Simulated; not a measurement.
# Cu2S4, r2SCAN: a self-consistent calculation at fixed positions

Program: an electronic-structure code (development build), plane waves with its own PAW datasets. The cell is a known structure type with other elements put in, at an estimated volume. It was generated, and needn't be a real material.

## Input

Lengths are in Å, energies in eV and positions fractional. Keys for the starting density, mixing and convergence are left out.

```yaml
crystal:
  lattice:
    - [4.71321557, 0.0, 0.0]
    - [0.0, 5.82159789, 0.0]
    - [0.0, 0.0, 3.52196294]
  atoms:
    - { symbol: Cu, position: [0.0, 0.0, 0.0] }
    - { symbol: Cu, position: [0.5, 0.5, 0.5] }
    - { symbol: S, position: [0.184, 0.385, 0.0] }
    - { symbol: S, position: [0.816, 0.615, 0.0] }
    - { symbol: S, position: [0.684, 0.115, 0.5] }
    - { symbol: S, position: [0.316, 0.885, 0.5] }
kpoints:
  mp_grid: { grid: [4, 3, 5], shift: [0.0, 0.5, 0.5] }
magnetization:
  spin_polarized: false
scf:
  occupations: { method: fermi_dirac, width: 0.0351 }
  lower_state_search: "off"
hamiltonian:
  pseudopotentials: { kind: paw }
  xc: r2scan
basis:
  ecutwfc: 500
```

## Result

- Free energy: -16886.5155 eV per cell, -2814.4193 eV per atom (its zero depends on the PAW datasets)
- Energy extrapolated to zero smearing: -16886.5062 eV per cell
- Valence electrons: 62
- k-points at the start of the run: 18
- Spin: not polarised

Electrons near each atom are the smooth valence density's integral over a sphere (radii in Å: Cu 1.40, S 1.32). The spheres may overlap, only waves up to 11 Å⁻¹ are summed, and the values aren't ionic charges.

| Atom | Electrons |
|---|---|
| Cu 1 | 18.72 |
| Cu 2 | 18.72 |
| S 3 | 5.37 |
| S 4 | 5.37 |
| S 5 | 5.37 |
| S 6 | 5.37 |

Long-wave Fourier components of the smooth valence density, as the integral over the cell of the density times exp(-iG·r), in electrons:

| h k l | d, Å | Re | Im |
|---|---|---|---|
| 1 1 0 | 3.663 | 27.4 | 0.00 |
| 1 -1 0 | 3.663 | 27.4 | 0.00 |
| 0 1 1 | 3.013 | 21.5 | 0.00 |
| 0 1 -1 | 3.013 | 21.5 | 0.00 |
| 0 2 0 | 2.911 | 29.9 | 0.00 |
| 1 0 1 | 2.821 | 32.0 | 0.00 |
| 1 0 -1 | 2.821 | 32.0 | 0.00 |
| 1 1 1 | 2.539 | -4.28 | 0.00 |
| 1 1 -1 | 2.539 | -4.28 | 0.00 |
| 1 -1 1 | 2.539 | 4.28 | 0.00 |
| 1 -1 -1 | 2.539 | 4.28 | 0.00 |
| 1 2 0 | 2.477 | 6.29 | 0.00 |
| 1 -2 0 | 2.477 | -6.29 | 0.00 |
| 2 0 0 | 2.357 | 21.3 | 0.00 |

This state isn't known to be the ground state.
